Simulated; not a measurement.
# Ca2F4, r2SCAN: a self-consistent calculation at fixed positions

Program: an electronic-structure code (development build), plane waves with its own PAW datasets. The cell is strained, with displaced atoms. It was generated, and needn't be a real material.

## Input

Lengths are in Å, energies in eV and positions fractional. Keys for the starting density, mixing and convergence are left out.

```yaml
crystal:
  lattice:
    - [-2.748876, 0.016925, 2.764133]
    - [2.681527, -0.025203, 2.696784]
    - [-0.042129, 5.397264, -0.008278]
  atoms:
    - { symbol: Ca, position: [0.014471, 0.000272, 0.99569] }
    - { symbol: Ca, position: [0.497355, 0.516407, 0.505747] }
    - { symbol: F, position: [0.006226, 0.490445, 0.248759] }
    - { symbol: F, position: [0.488721, 0.998992, 0.751158] }
    - { symbol: F, position: [0.997551, 0.501227, 0.756606] }
    - { symbol: F, position: [0.506622, 0.988768, 0.256408] }
kpoints:
  mp_grid: { grid: [5, 5, 4], shift: [0.5, 0.0, 0.5] }
magnetization:
  spin_polarized: false
scf:
  occupations: { method: gaussian, width: 0.0602 }
  lower_state_search: "off"
hamiltonian:
  pseudopotentials: { kind: paw }
  xc: r2scan
basis:
  ecutwfc: 500
```

## Result

- Free energy: -6896.1595 eV per cell, -1149.3599 eV per atom (its zero depends on the PAW datasets)
- Energy extrapolated to zero smearing: -6896.1595 eV per cell
- Valence electrons: 48
- k-points at the start of the run: 50
- Spin: not polarised

Electrons near each atom are the smooth valence density's integral over a sphere (radii in Å: Ca 1.40, F 0.96). The spheres may overlap, only waves up to 11 Å⁻¹ are summed, and the values aren't ionic charges.

| Atom | Electrons |
|---|---|
| Ca 1 | 8.53 |
| Ca 2 | 8.52 |
| F 3 | 6.77 |
| F 4 | 6.78 |
| F 5 | 6.78 |
| F 6 | 6.77 |

Long-wave Fourier components of the smooth valence density, as its integral over the cell times exp(-iG·r), in electrons:

| h k l | d, Å | Re | Im |
|---|---|---|---|
| 0 0 1 | 5.397 | 0.11 | 0.47 |
| 1 0 0 | 3.898 | -0.01 | -1.06 |
| 0 1 0 | 3.803 | 0.03 | 0.83 |
| 1 0 1 | 3.173 | 12.6 | -0.50 |
| 1 0 -1 | 3.147 | 11.8 | -0.39 |
| 0 1 -1 | 3.128 | 11.2 | -0.58 |
| 0 1 1 | 3.089 | 11.0 | -0.65 |
| 1 1 0 | 2.730 | -10.8 | -1.65 |
| 1 -1 0 | 2.714 | -10.7 | 0.81 |
| 0 0 2 | 2.698 | -10.7 | 0.76 |
| 1 -1 1 | 2.440 | 1.39 | -0.75 |
| 1 1 -1 | 2.439 | -0.28 | -0.33 |
| 1 1 1 | 2.433 | 0.12 | 0.27 |
| 1 -1 -1 | 2.410 | -1.50 | -1.23 |

This state isn't known to be the ground state.
